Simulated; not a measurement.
# Zn3Sc, r2SCANh: a self-consistent calculation at fixed positions

Program: an electronic-structure code (development build), plane waves with its own PAW datasets. The cell is a known structure type with other elements put in, then strained and with its atoms displaced. It was generated, and needn't be a real material.

## Input

Lengths are in Å, energies in eV and positions fractional. Keys for the starting density, mixing and convergence are left out.

```yaml
crystal:
  lattice:
    - [3.945018, -0.001687, 0.012446]
    - [-0.001687, 3.923265, 0.069123]
    - [0.012446, 0.069123, 3.901715]
  atoms:
    - { symbol: Zn, position: [0.987198, 0.52143, 0.49821] }
    - { symbol: Zn, position: [0.472693, 0.996445, 0.493009] }
    - { symbol: Zn, position: [0.497891, 0.493287, 0.985993] }
    - { symbol: Sc, position: [0.036753, 0.033216, 0.011143] }
kpoints:
  mp_grid: { grid: [3, 3, 3], shift: [0, 0, 0] }
magnetization:
  spin_polarized: false
scf:
  occupations: { method: fermi_dirac, width: 0.0718 }
hamiltonian:
  pseudopotentials: { kind: paw }
  xc: r2scanh
basis:
  ecutwfc: 500
```

## Result

The hybrid ran on the mesh above. Its free energy and density were then corrected to a 5×5×5 mesh, by adding the change that an r2SCAN run showed between the two meshes.

- Free energy: -12116.0199 eV per cell, -3029.0050 eV per atom (its zero depends on the PAW datasets)
- Valence electrons: 47
- k-points at the start of the run: 14
- Spin: not polarised

Electrons near each atom are the smooth valence density's integral over a sphere (radii in Å: Zn 1.40, Sc 1.40). The spheres may overlap, only waves up to 11 Å⁻¹ are summed, and the values aren't ionic charges.

| Atom | Electrons |
|---|---|
| Zn 1 | 11.45 |
| Zn 2 | 11.48 |
| Zn 3 | 11.48 |
| Sc 4 | 9.73 |

Long-wave Fourier components of the smooth valence density, as its integral over the cell times exp(-iG·r), in electrons:

| h k l | d, Å | Re | Im |
|---|---|---|---|
| 1 0 0 | 3.945 | -1.99 | -2.80 |
| 0 1 0 | 3.921 | -1.96 | -0.51 |
| 0 0 1 | 3.900 | -1.95 | -0.23 |
| 0 1 1 | 2.815 | -2.49 | -4.24 |
| 1 -1 0 | 2.783 | -1.96 | -3.31 |
| 1 0 1 | 2.782 | -2.66 | -1.56 |
| 1 1 0 | 2.780 | -2.67 | -3.16 |
| 1 0 -1 | 2.765 | -2.37 | 0.14 |
| 0 1 -1 | 2.718 | -2.38 | -1.43 |
| 1 1 1 | 2.296 | 25.2 | 0.09 |
| 1 -1 -1 | 2.288 | 25.7 | 1.59 |
| 1 -1 1 | 2.243 | 25.2 | 2.90 |
| 1 1 -1 | 2.233 | 25.0 | -1.29 |
| 2 0 0 | 1.972 | 22.0 | 1.51 |

This state isn't known to be the ground state.
